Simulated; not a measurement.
# CeSn, a composed functional: a self-consistent calculation at fixed positions

Program: an electronic-structure code (development build), plane waves with its own PAW datasets. The cell is a known structure type with other elements put in, at an estimated volume. It was generated, and needn't be a real material.

## Input

Lengths are in Å, energies in eV and positions fractional. Keys for the starting density, mixing and convergence are left out.

```yaml
crystal:
  lattice:
    - [3.97718104, 0.0, 0.0]
    - [-1.98859001, 3.4443458, 0.0]
    - [0.0, 0.0, 3.8824828]
  atoms:
    - { symbol: Ce, position: [0.0, 0.0, 0.0], spin: 1.0 }
    - { symbol: Sn, position: [0.66667, 0.33333, 0.5] }
kpoints:
  mp_grid: { grid: [5, 5, 5], shift: [0, 0, 0] }
magnetization:
  spin_polarized: true
scf:
  occupations: { method: fermi_dirac }
hamiltonian:
  pseudopotentials: { kind: paw }
  xc:
    exchange: hjs_pbesol
    correlation: pbesol
    exx: { coeff: 0.24, omega: 0.212 }
basis:
  ecutwfc: 420
```

## Result

- Free energy: -12484.4008 eV per cell, -6242.2004 eV per atom (its zero depends on the PAW datasets)
- Energy extrapolated to zero smearing: -12484.3725 eV per cell
- Valence electrons: 26
- k-points at the start of the run: 15
- Spin: collinear
- Total spin moment of the cell: about 1.6 μB

Electrons near each atom are the smooth valence density's integral over a sphere (radii in Å: Ce 1.40, Sn 1.40). The spheres may overlap, only waves up to 11 Å⁻¹ are summed, and the values aren't ionic charges. The spin moments are the program's own, from other spheres that don't overlap.

| Atom | Electrons | Spin moment, μB |
|---|---|---|
| Ce 1 | 9.50 | 1.10 |
| Sn 2 | 12.55 | 0.15 |

Long-wave Fourier components of the smooth valence density, as its integral over the cell times exp(-iG·r), in electrons:

| h k l | d, Å | Re | Im |
|---|---|---|---|
| 0 0 1 | 3.882 | -3.47 | 0.00 |
| 1 0 0 | 3.444 | 1.09 | 8.00 |
| 1 -1 0 | 3.444 | 1.09 | -8.00 |
| 0 1 0 | 3.444 | 1.09 | -8.00 |
| 0 1 1 | 2.577 | 6.90 | 5.97 |
| 0 1 -1 | 2.577 | 6.90 | 5.97 |
| 1 0 1 | 2.577 | 6.90 | -5.97 |
| 1 0 -1 | 2.577 | 6.90 | -5.97 |
| 1 -1 1 | 2.577 | 6.90 | 5.97 |
| 1 -1 -1 | 2.577 | 6.90 | 5.97 |
| 2 -1 0 | 1.989 | 6.68 | 0.00 |
| 1 1 0 | 1.989 | 6.68 | 0.00 |
| 1 -2 0 | 1.989 | 6.68 | 0.00 |
| 0 0 2 | 1.941 | 6.21 | 0.00 |

A later search on this cell and these settings reached a lower state, so the state above isn't the ground state. An open f shell has many self-consistent states, and a run often ends in a higher one.
